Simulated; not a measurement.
# O6PtI2H6, PBE: a self-consistent calculation at fixed positions

Program: an electronic-structure code (development build), plane waves with its own PAW datasets. The cell is a known structure type with other elements put in, then strained and with its atoms displaced. It was generated, and needn't be a real material.

## Input

Lengths are in Å, energies in eV and positions fractional. Keys for the starting density, mixing and convergence are left out.

```yaml
crystal:
  lattice:
    - [3.23124, 5.596866, 0.002902]
    - [-3.231736, 5.597152, 0.004391]
    - [-0.001214, 0.003434, 5.26739]
  atoms:
    - { symbol: O, position: [0.297549, 0.727836, 0.254291] }
    - { symbol: O, position: [0.97713, 0.295655, 0.255786] }
    - { symbol: O, position: [0.725599, 0.97905, 0.259262] }
    - { symbol: O, position: [0.705148, 0.271594, 0.740742] }
    - { symbol: O, position: [0.024821, 0.702775, 0.742064] }
    - { symbol: O, position: [0.27205, 0.024747, 0.735936] }
    - { symbol: Pt, position: [0.99931, 0.999245, 0.001616] }
    - { symbol: I, position: [0.332665, 0.33316, 0.99915] }
    - { symbol: I, position: [0.664509, 0.668574, 0.998489] }
    - { symbol: H, position: [0.344373, 0.803842, 0.406267] }
    - { symbol: H, position: [0.852194, 0.345587, 0.406094] }
    - { symbol: H, position: [0.804771, 0.848652, 0.403719] }
    - { symbol: H, position: [0.653915, 0.195733, 0.596016] }
    - { symbol: H, position: [0.151735, 0.653554, 0.594642] }
    - { symbol: H, position: [0.199177, 0.147068, 0.596404] }
kpoints:
  mp_grid: { grid: [3, 3, 4], shift: [0.0, 0.0, 0.0] }
magnetization:
  spin_polarized: false
scf:
  occupations: { method: methfessel_paxton, width: 0.1128 }
  lower_state_search: "off"
hamiltonian:
  pseudopotentials: { kind: paw }
  xc: pbe
basis:
  ecutwfc: 420
```

## Result

- Free energy: -31036.1074 eV per cell, -2069.0738 eV per atom (its zero depends on the PAW datasets)
- Energy extrapolated to zero smearing: -31036.1090 eV per cell
- Valence electrons: 94
- k-points at the start of the run: 19
- Spin: not polarised

Electrons near each atom are the smooth valence density's integral over a sphere (radii in Å: O 0.95, Pt 1.40, I 1.40, H 0.66). The spheres may overlap, only waves up to 11 Å⁻¹ are summed, and the values aren't ionic charges.

| Atom | Electrons |
|---|---|
| O 1 | 5.61 |
| O 2 | 5.60 |
| O 3 | 5.61 |
| O 4 | 5.62 |
| O 5 | 5.61 |
| O 6 | 5.65 |
| Pt 7 | 16.48 |
| I 8 | 14.79 |
| I 9 | 14.79 |
| H 10 | 0.84 |
| H 11 | 0.84 |
| H 12 | 0.85 |
| H 13 | 0.87 |
| H 14 | 0.85 |
| H 15 | 0.95 |

Long-wave Fourier components of the smooth valence density, as its integral over the cell times exp(-iG·r), in electrons:

| h k l | d, Å | Re | Im |
|---|---|---|---|
| 0 1 0 | 5.597 | 8.00 | 0.00 |
| 1 1 0 | 5.597 | 7.73 | 0.02 |
| 1 0 0 | 5.597 | 7.61 | -0.13 |
| 0 0 1 | 5.267 | 37.2 | 0.06 |
| 1 1 1 | 3.838 | -2.15 | -0.09 |
| 0 1 1 | 3.838 | 2.43 | -0.01 |
| 1 0 1 | 3.836 | 2.59 | -0.13 |
| 1 0 -1 | 3.835 | -2.23 | 0.09 |
| 0 1 -1 | 3.834 | -2.30 | 0.49 |
| 1 1 -1 | 3.833 | 2.71 | 0.37 |
| 1 2 0 | 3.232 | 19.5 | 0.12 |
| 1 -1 0 | 3.232 | 19.2 | 0.40 |
| 2 1 0 | 3.231 | 19.3 | 0.44 |
| 0 2 0 | 2.799 | -7.99 | -0.10 |

This state isn't known to be the ground state.
